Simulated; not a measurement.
# AuCrSe2, a composed functional: a self-consistent calculation at fixed positions

Program: an electronic-structure code (development build), plane waves with its own PAW datasets. The cell is a known structure type with other elements put in, then strained and with its atoms displaced. It was generated, and needn't be a real material.

## Input

Lengths are in Å, energies in eV and positions fractional. Keys for the starting density, mixing and convergence are left out.

```yaml
crystal:
  lattice:
    - [1.916185, 3.213568, -0.045309]
    - [-1.817104, 3.156363, -0.031593]
    - [-1.878311, 0.941831, 7.627702]
  atoms:
    - { symbol: Au, position: [0.782596, 0.371008, 0.471912] }
    - { symbol: Cr, position: [0.287992, 0.326757, 0.009608], spin: 3.0 }
    - { symbol: Se, position: [0.918364, 0.126469, 0.832684] }
    - { symbol: Se, position: [0.728963, 0.597986, 0.144653] }
kpoints:
  mp_grid: { grid: [6, 6, 3], shift: [0, 0, 0] }
magnetization:
  spin_polarized: true
scf:
  occupations: { method: gaussian, width: 0.1704 }
hamiltonian:
  pseudopotentials: { kind: paw }
  xc: { exchange: pbesol, correlation: pbesol, exx: { coeff: 0.212 } }
basis:
  ecutwfc: 420
```

## Result

- Free energy: -27269.2628 eV per cell, -6817.3157 eV per atom (its zero depends on the PAW datasets)
- Energy extrapolated to zero smearing: -27269.2628 eV per cell
- Valence electrons: 65
- k-points at the start of the run: 56
- Spin: collinear
- Total spin moment of the cell: about 3.0 μB

Electrons near each atom are the smooth valence density's integral over a sphere (radii in Å: Au 1.40, Cr 1.40, Se 1.40). The spheres may overlap, only waves up to 11 Å⁻¹ are summed, and the values aren't ionic charges. The spin moments are the program's own, from other spheres that don't overlap.

| Atom | Electrons | Spin moment, μB |
|---|---|---|
| Au 1 | 17.67 | 0.01 |
| Cr 2 | 13.64 | 2.69 |
| Se 3 | 15.12 | -0.09 |
| Se 4 | 15.40 | -0.07 |

Long-wave Fourier components of the smooth valence density, as its integral over the cell times exp(-iG·r), in electrons:

| h k l | d, Å | Re | Im |
|---|---|---|---|
| 0 0 1 | 7.632 | 12.3 | -2.65 |
| 0 0 2 | 3.816 | 14.4 | 2.26 |
| 1 0 0 | 3.223 | 8.62 | 19.5 |
| 1 1 0 | 3.163 | 5.26 | -16.8 |
| 1 0 -1 | 3.154 | -6.33 | -20.9 |
| 0 1 1 | 3.144 | 12.0 | 15.9 |
| 0 1 0 | 3.066 | -13.9 | -18.5 |
| 1 1 1 | 3.048 | -18.0 | 20.7 |
| 1 0 1 | 2.813 | 4.47 | -1.75 |
| 1 1 -1 | 2.811 | -4.90 | -4.09 |
| 0 1 2 | 2.771 | 1.21 | -0.65 |
| 1 0 -2 | 2.681 | -4.91 | -13.4 |
| 0 1 -1 | 2.618 | -7.30 | -14.0 |
| 1 1 2 | 2.585 | -7.02 | 16.4 |

This state isn't known to be the ground state.
